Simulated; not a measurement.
# S2Ce2F2, a composed functional: a self-consistent calculation at fixed positions

Program: an electronic-structure code (development build), plane waves with its own PAW datasets. The cell is a known structure type with other elements put in, at an estimated volume. It was generated, and needn't be a real material.

## Input

Lengths are in Å, energies in eV and positions fractional. Keys for the starting density, mixing and convergence are left out.

```yaml
crystal:
  lattice:
    - [4.169822, 0.0, 0.0]
    - [-2.084911, 3.611177, 0.0]
    - [-2.084911, 1.203726, 8.612907]
  atoms:
    - { symbol: S, position: [0.3911, 0.6089, 0.1733] }
    - { symbol: S, position: [0.6089, 0.3911, 0.8267] }
    - { symbol: Ce, position: [0.5, 0.5, 0.5] }
    - { symbol: F, position: [0.1673, 0.8327, 0.5019] }
    - { symbol: F, position: [0.8327, 0.1673, 0.4981] }
    - { symbol: Ce, position: [0.0, 0.0, 0.0] }
kpoints:
  mp_grid: { grid: [5, 5, 2], shift: [0.5, 0.5, 0.0] }
magnetization:
  spin_polarized: false
scf:
  occupations: { method: fermi_dirac, width: 0.0201 }
  lower_state_search: "off"
hamiltonian:
  pseudopotentials: { kind: paw }
  xc: { exchange: slater, correlation: pbe }
basis:
  ecutwfc: 420
```

## Result

- Free energy: -15947.9628 eV per cell, -2657.9938 eV per atom (its zero depends on the PAW datasets)
- Energy extrapolated to zero smearing: -15947.9363 eV per cell
- Valence electrons: 50
- k-points at the start of the run: 18
- Spin: not polarised

Electrons near each atom are the smooth valence density's integral over a sphere (radii in Å: S 1.32, Ce 1.40, F 0.96). The spheres may overlap, only waves up to 11 Å⁻¹ are summed, and the values aren't ionic charges.

| Atom | Electrons |
|---|---|
| S 1 | 5.31 |
| S 2 | 5.31 |
| Ce 3 | 9.27 |
| F 4 | 6.68 |
| F 5 | 6.68 |
| Ce 6 | 9.29 |

Long-wave Fourier components of the smooth valence density, as the integral over the cell of the density times exp(-iG·r), in electrons:

| h k l | d, Å | Re | Im |
|---|---|---|---|
| 0 0 1 | 8.613 | -8.48 | 0.00 |
| 0 0 2 | 4.306 | 22.1 | 0.00 |
| 0 1 0 | 3.576 | 0.55 | 0.00 |
| 1 0 0 | 3.576 | 0.55 | 0.00 |
| 1 -1 -1 | 3.576 | 0.55 | 0.00 |
| 0 1 1 | 3.478 | 6.69 | 0.00 |
| 1 0 -1 | 3.478 | 6.69 | 0.00 |
| 1 -1 0 | 3.478 | 6.69 | 0.00 |
| 0 1 -1 | 3.152 | -0.76 | 0.00 |
| 1 0 1 | 3.152 | -0.76 | 0.00 |
| 1 -1 -2 | 3.152 | -0.76 | 0.00 |
| 0 1 2 | 2.960 | 10.5 | 0.00 |
| 1 0 -2 | 2.960 | 10.5 | 0.00 |
| 1 -1 1 | 2.960 | 10.5 | 0.00 |

This state isn't known to be the ground state. Spin polarisation was switched off, and a magnetic state may lie much lower.
